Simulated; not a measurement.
# Ag2Ga2Se4, a composed functional: a self-consistent calculation at fixed positions

Program: an electronic-structure code (development build), plane waves with its own PAW datasets. The cell is strained, with displaced atoms. It was generated, and needn't be a real material.

## Input

Lengths are in Å, energies in eV and positions fractional. Keys for the starting density, mixing and convergence are left out.

```yaml
crystal:
  lattice:
    - [0.010545, 5.976222, 0.04839]
    - [6.019146, 0.010545, -0.004527]
    - [3.018957, 2.94944, -5.367568]
  atoms:
    - { symbol: Ag, position: [0.000996, 0.998897, 0.001921] }
    - { symbol: Ag, position: [0.77085, 0.268956, 0.483421] }
    - { symbol: Ga, position: [0.497715, 0.502321, 0.997762] }
    - { symbol: Ga, position: [0.234095, 0.741857, 0.512397] }
    - { symbol: Se, position: [0.361493, 0.409994, 0.758422] }
    - { symbol: Se, position: [0.592979, 0.117681, 0.244073] }
    - { symbol: Se, position: [0.872833, 0.840104, 0.750734] }
    - { symbol: Se, position: [0.153696, 0.609236, 0.258703] }
kpoints:
  mp_grid: { grid: [4, 4, 4], shift: [0.0, 0.0, 0.5] }
magnetization:
  spin_polarized: false
scf:
  occupations: { method: fermi_dirac }
  lower_state_search: "off"
hamiltonian:
  pseudopotentials: { kind: paw }
  xc: { exchange: rpbe, correlation: pbe }
basis:
  ecutwfc: 420
```

## Result

- Free energy: -44678.0982 eV per cell, -5584.7623 eV per atom (its zero depends on the PAW datasets)
- Energy extrapolated to zero smearing: -44678.0981 eV per cell
- Valence electrons: 128
- k-points at the start of the run: 32
- Spin: not polarised

Electrons near each atom are the smooth valence density's integral over a sphere (radii in Å: Ag 1.40, Ga 1.40, Se 1.40). The spheres may overlap, only waves up to 11 Å⁻¹ are summed, and the values aren't ionic charges.

| Atom | Electrons |
|---|---|
| Ag 1 | 18.08 |
| Ag 2 | 18.06 |
| Ga 3 | 12.19 |
| Ga 4 | 12.21 |
| Se 5 | 15.16 |
| Se 6 | 15.10 |
| Se 7 | 15.15 |
| Se 8 | 15.20 |

Long-wave Fourier components of the smooth valence density, as the integral over the cell of the density times exp(-iG·r), in electrons:

| h k l | d, Å | Re | Im |
|---|---|---|---|
| 0 0 1 | 5.389 | 0.68 | -0.89 |
| 1 0 0 | 5.263 | 5.54 | 0.47 |
| 0 1 1 | 5.259 | 0.70 | 0.19 |
| 0 1 0 | 5.252 | -2.04 | -1.15 |
| 1 0 1 | 5.191 | 0.17 | -1.01 |
| 1 1 1 | 4.248 | 0.10 | 2.81 |
| 1 -1 0 | 4.233 | -0.20 | 2.58 |
| 1 1 0 | 3.353 | 42.7 | 43.9 |
| 1 -1 -1 | 3.349 | 46.6 | -45.5 |
| 1 1 2 | 3.319 | 47.3 | -45.6 |
| 1 -1 1 | 3.309 | 46.9 | 45.8 |
| 1 0 -1 | 3.101 | 0.66 | -6.80 |
| 0 1 2 | 3.087 | 8.89 | -9.64 |
| 0 1 -1 | 3.083 | 12.0 | 6.18 |

This state isn't known to be the ground state.
